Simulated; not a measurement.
# Co4Pb2In2, a composed functional: a self-consistent calculation at fixed positions

Program: an electronic-structure code (development build), plane waves with its own PAW datasets. The cell is a known structure type with other elements put in, at an estimated volume. It was generated, and needn't be a real material.

## Input

Lengths are in Å, energies in eV and positions fractional. Keys for the starting density, mixing and convergence are left out.

```yaml
crystal:
  lattice:
    - [3.43471736, 4.15605175, 0.0]
    - [3.43471736, -4.15605175, 0.0]
    - [-1.67335088, 0.0, -5.07162823]
  atoms:
    - { symbol: Co, position: [0.961, 0.961, 0.462] }
    - { symbol: Co, position: [0.551, 0.551, 0.472] }
    - { symbol: Co, position: [0.173, 0.661, 0.124] }
    - { symbol: Co, position: [0.661, 0.173, 0.124] }
    - { symbol: Pb, position: [0.12, 0.12, 0.0] }
    - { symbol: Pb, position: [0.641, 0.641, 0.022] }
    - { symbol: In, position: [0.505, 0.057, 0.58] }
    - { symbol: In, position: [0.057, 0.505, 0.58] }
kpoints:
  mp_grid: { grid: [4, 4, 4], shift: [0.5, 0.5, 0.5] }
magnetization:
  spin_polarized: false
scf:
  occupations: { method: gaussian, width: 0.0144 }
  lower_state_search: "off"
hamiltonian:
  pseudopotentials: { kind: paw }
  xc:
    exchange: { pbe: { weight: 1.0, kappa: 0.624, mu: 0.109 } }
    correlation: { pbe: { weight: 1.0, beta: 0.0619 } }
basis:
  ecutwfc: 420
```

## Result

- Free energy: -54760.7358 eV per cell, -6845.0920 eV per atom (its zero depends on the PAW datasets)
- Energy extrapolated to zero smearing: -54760.7349 eV per cell
- Valence electrons: 122
- k-points at the start of the run: 20
- Spin: not polarised

Electrons near each atom are the smooth valence density's integral over a sphere (radii in Å: Co 1.39, Pb 1.40, In 1.40). The spheres may overlap, only waves up to 11 Å⁻¹ are summed, and the values aren't ionic charges.

| Atom | Electrons |
|---|---|
| Co 1 | 16.51 |
| Co 2 | 16.49 |
| Co 3 | 16.49 |
| Co 4 | 16.49 |
| Pb 5 | 12.09 |
| Pb 6 | 12.17 |
| In 7 | 11.46 |
| In 8 | 11.46 |

Long-wave Fourier components of the smooth valence density, as its integral over the cell times exp(-iG·r), in electrons:

| h k l | d, Å | Re | Im |
|---|---|---|---|
| 0 1 0 | 5.132 | -0.28 | 5.55 |
| 1 0 0 | 5.132 | -0.28 | 5.55 |
| 0 0 1 | 5.072 | -4.67 | -19.0 |
| 1 -1 0 | 4.156 | 1.65 | 0.00 |
| 0 1 -1 | 4.155 | -3.01 | -5.10 |
| 1 0 -1 | 4.155 | -3.01 | -5.10 |
| 1 1 0 | 3.262 | 19.3 | 11.1 |
| 1 1 -1 | 3.245 | -12.2 | 17.4 |
| 0 1 1 | 3.231 | 3.75 | -4.35 |
| 1 0 1 | 3.231 | 3.75 | -4.35 |
| 1 -1 1 | 3.215 | -14.8 | 4.53 |
| 1 -1 -1 | 3.215 | -14.8 | -4.53 |
| 0 2 0 | 2.566 | 18.2 | -38.2 |
| 2 0 0 | 2.566 | 18.2 | -38.2 |

This state isn't known to be the ground state.
